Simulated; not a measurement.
# WBa2ZnN6, r2SCAN: a self-consistent calculation at fixed positions

Program: an electronic-structure code (development build), plane waves with its own PAW datasets. The cell is a known structure type with other elements put in, at an estimated volume. It was generated, and needn't be a real material.

## Input

Lengths are in Å, energies in eV and positions fractional. Keys for the starting density, mixing and convergence are left out.

```yaml
crystal:
  lattice:
    - [0.0, 4.132423, 4.132423]
    - [4.132423, 0.0, 4.132423]
    - [4.132423, 4.132423, 0.0]
  atoms:
    - { symbol: W, position: [0.0, 0.0, 0.0] }
    - { symbol: Ba, position: [0.25, 0.25, 0.25] }
    - { symbol: Ba, position: [0.75, 0.75, 0.75] }
    - { symbol: Zn, position: [0.5, 0.5, 0.5] }
    - { symbol: "N", position: [0.776, 0.224, 0.224] }
    - { symbol: "N", position: [0.224, 0.776, 0.224] }
    - { symbol: "N", position: [0.224, 0.776, 0.776] }
    - { symbol: "N", position: [0.776, 0.224, 0.776] }
    - { symbol: "N", position: [0.224, 0.224, 0.776] }
    - { symbol: "N", position: [0.776, 0.776, 0.224] }
kpoints:
  mp_grid: { grid: [4, 4, 4], shift: [0.0, 0.0, 0.0] }
magnetization:
  spin_polarized: false
scf:
  occupations: { method: fermi_dirac }
  lower_state_search: "off"
hamiltonian:
  pseudopotentials: { kind: paw }
  xc: r2scan
basis:
  ecutwfc: 500
```

## Result

- Free energy: -27957.2646 eV per cell, -2795.7265 eV per atom (its zero depends on the PAW datasets)
- Energy extrapolated to zero smearing: -27957.1168 eV per cell
- Valence electrons: 76
- k-points at the start of the run: 8
- Spin: not polarised

Electrons near each atom are the smooth valence density's integral over a sphere (radii in Å: W 1.40, Ba 1.40, Zn 1.40, N 1.02). The spheres may overlap, only waves up to 11 Å⁻¹ are summed, and the values aren't ionic charges.

| Atom | Electrons |
|---|---|
| W 1 | 14.61 |
| Ba 2 | 7.41 |
| Ba 3 | 7.41 |
| Zn 4 | 11.16 |
| N 5 | 4.84 |
| N 6 | 4.84 |
| N 7 | 4.84 |
| N 8 | 4.84 |
| N 9 | 4.84 |
| N 10 | 4.84 |

Long-wave Fourier components of the smooth valence density, as its integral over the cell times exp(-iG·r), in electrons:

| h k l | d, Å | Re | Im |
|---|---|---|---|
| 0 0 1 | 4.772 | 4.54 | 0.00 |
| 0 1 0 | 4.772 | 4.54 | 0.00 |
| 1 0 0 | 4.772 | 4.54 | 0.00 |
| 1 1 1 | 4.772 | 4.54 | 0.00 |
| 0 1 1 | 4.132 | 17.1 | 0.00 |
| 1 0 1 | 4.132 | 17.1 | 0.00 |
| 1 1 0 | 4.132 | 17.1 | 0.00 |
| 0 1 -1 | 2.922 | 15.8 | 0.00 |
| 1 0 -1 | 2.922 | 15.8 | 0.00 |
| 1 1 2 | 2.922 | 15.8 | 0.00 |
| 1 2 1 | 2.922 | 15.8 | 0.00 |
| 1 -1 0 | 2.922 | 15.8 | 0.00 |
| 2 1 1 | 2.922 | 15.8 | 0.00 |
| 0 1 2 | 2.492 | -2.66 | 0.00 |

This state isn't known to be the ground state.
